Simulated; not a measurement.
# As2K2Y, HSE06: a self-consistent calculation at fixed positions

Program: an electronic-structure code (development build), plane waves with its own PAW datasets. The cell is a known structure type with other elements put in, at an estimated volume. It was generated, and needn't be a real material.

## Input

Lengths are in Å, energies in eV and positions fractional. Keys for the starting density, mixing and convergence are left out.

```yaml
crystal:
  lattice:
    - [0.0, 4.707321, 0.0]
    - [4.707321, 0.0, 0.0]
    - [2.35366, 2.35366, -5.691723]
  atoms:
    - { symbol: As, position: [0.375, 0.375, 0.25] }
    - { symbol: As, position: [0.625, 0.625, 0.75] }
    - { symbol: K, position: [0.75, 0.25, 0.5] }
    - { symbol: K, position: [0.25, 0.75, 0.5] }
    - { symbol: "Y", position: [0.0, 0.0, 0.0] }
kpoints:
  mp_grid: { grid: [3, 3, 2], shift: [0, 0, 0] }
magnetization:
  spin_polarized: false
scf:
  occupations: { method: fermi_dirac, width: 0.0326 }
hamiltonian:
  pseudopotentials: { kind: paw }
  xc: hse06
basis:
  ecutwfc: 420
```

## Result

The hybrid ran on the mesh above. Its free energy and density were then corrected to a 4×4×3 mesh, by adding the change that a PBE run showed between the two meshes.

- Free energy: -16640.4888 eV per cell, -3328.0978 eV per atom (its zero depends on the PAW datasets)
- Valence electrons: 59
- k-points at the start of the run: 8
- Spin: not polarised

Electrons near each atom are the smooth valence density's integral over a sphere (radii in Å: As 1.40, K 1.40, Y 1.40). The spheres may overlap, only waves up to 11 Å⁻¹ are summed, and the values aren't ionic charges.

| Atom | Electrons |
|---|---|
| As 1 | 14.05 |
| As 2 | 14.05 |
| K 3 | 8.17 |
| K 4 | 8.17 |
| Y 5 | 8.56 |

Long-wave Fourier components of the smooth valence density, as its integral over the cell times exp(-iG·r), in electrons:

| h k l | d, Å | Re | Im |
|---|---|---|---|
| 0 0 1 | 5.692 | -6.43 | 0.00 |
| 0 1 0 | 4.350 | -10.2 | 0.00 |
| 0 1 1 | 4.350 | -10.2 | 0.00 |
| 1 0 0 | 4.350 | -10.2 | 0.00 |
| 1 0 1 | 4.350 | -10.2 | 0.00 |
| 1 1 1 | 3.329 | 16.1 | 0.00 |
| 1 -1 0 | 3.329 | 16.1 | 0.00 |
| 0 1 2 | 2.954 | 19.3 | 0.00 |
| 0 1 -1 | 2.954 | 19.2 | 0.00 |
| 1 0 2 | 2.954 | 19.3 | 0.00 |
| 1 0 -1 | 2.954 | 19.2 | 0.00 |
| 1 1 0 | 2.873 | 14.5 | 0.00 |
| 1 1 2 | 2.873 | 14.6 | 0.00 |
| 1 -1 1 | 2.873 | 14.5 | 0.00 |

This state isn't known to be the ground state.
